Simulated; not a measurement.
# O10RbCu3Sr2, a composed functional: a self-consistent calculation at fixed positions

Program: an electronic-structure code (development build), plane waves with its own PAW datasets. The cell is a known structure type with other elements put in, at an estimated volume. It was generated, and needn't be a real material.

## Input

Lengths are in Å, energies in eV and positions fractional. Keys for the starting density, mixing and convergence are left out.

```yaml
crystal:
  lattice:
    - [3.80507245, 0.0, 0.0]
    - [0.0, 3.80507245, 0.0]
    - [0.0, 0.0, 14.92072183]
  atoms:
    - { symbol: O, position: [0.0, 0.5, 0.265] }
    - { symbol: O, position: [0.5, 0.0, 0.265] }
    - { symbol: O, position: [0.0, 0.5, 0.735] }
    - { symbol: O, position: [0.5, 0.0, 0.735] }
    - { symbol: O, position: [0.0, 0.0, 0.4] }
    - { symbol: O, position: [0.0, 0.0, 0.6] }
    - { symbol: Rb, position: [0.5, 0.5, 0.5] }
    - { symbol: O, position: [0.0, 0.5, 0.0] }
    - { symbol: O, position: [0.5, 0.0, 0.0] }
    - { symbol: Cu, position: [0.0, 0.0, 0.0] }
    - { symbol: Cu, position: [0.0, 0.0, 0.2887] }
    - { symbol: Cu, position: [0.0, 0.0, 0.7113] }
    - { symbol: Sr, position: [0.5, 0.5, 0.1461] }
    - { symbol: Sr, position: [0.5, 0.5, 0.8539] }
    - { symbol: O, position: [0.0, 0.0, 0.129] }
    - { symbol: O, position: [0.0, 0.0, 0.871] }
kpoints:
  mp_grid: { grid: [5, 5, 2], shift: [0.0, 0.0, 0.0] }
magnetization:
  spin_polarized: false
scf:
  occupations: { method: fermi_dirac, width: 0.0915 }
  lower_state_search: "off"
hamiltonian:
  pseudopotentials: { kind: paw }
  xc: { exchange: pbe, correlation: none }
basis:
  ecutwfc: 420
```

## Result

- Free energy: -35552.4297 eV per cell, -2222.0269 eV per atom (its zero depends on the PAW datasets)
- Energy extrapolated to zero smearing: -35552.2201 eV per cell
- Valence electrons: 146
- k-points at the start of the run: 12
- Spin: not polarised

Electrons near each atom are the smooth valence density's integral over a sphere (radii in Å: O 0.95, Rb 1.40, Cu 1.40, Sr 1.40). The spheres may overlap, only waves up to 11 Å⁻¹ are summed, and the values aren't ionic charges.

| Atom | Electrons |
|---|---|
| O 1 | 5.53 |
| O 2 | 5.53 |
| O 3 | 5.53 |
| O 4 | 5.53 |
| O 5 | 5.53 |
| O 6 | 5.53 |
| Rb 7 | 7.42 |
| O 8 | 5.56 |
| O 9 | 5.56 |
| Cu 10 | 19.73 |
| Cu 11 | 19.83 |
| Cu 12 | 19.83 |
| Sr 13 | 8.04 |
| Sr 14 | 8.04 |
| O 15 | 5.54 |
| O 16 | 5.54 |

Long-wave Fourier components of the smooth valence density, as its integral over the cell times exp(-iG·r), in electrons:

| h k l | d, Å | Re | Im |
|---|---|---|---|
| 0 0 1 | 14.921 | 20.9 | 0.00 |
| 0 0 2 | 7.460 | -18.6 | 0.00 |
| 0 0 3 | 4.974 | 31.5 | 0.00 |
| 0 1 0 | 3.805 | 49.6 | 0.00 |
| 1 0 0 | 3.805 | 49.6 | 0.00 |
| 0 0 4 | 3.730 | 38.4 | 0.00 |
| 0 1 1 | 3.687 | 5.08 | 0.00 |
| 0 1 -1 | 3.687 | 5.08 | 0.00 |
| 1 0 1 | 3.687 | 5.08 | 0.00 |
| 1 0 -1 | 3.687 | 5.08 | 0.00 |
| 0 1 2 | 3.390 | -10.9 | 0.00 |
| 0 1 -2 | 3.390 | -10.9 | 0.00 |
| 1 0 2 | 3.390 | -10.9 | 0.00 |
| 1 0 -2 | 3.390 | -10.9 | 0.00 |

This state isn't known to be the ground state.
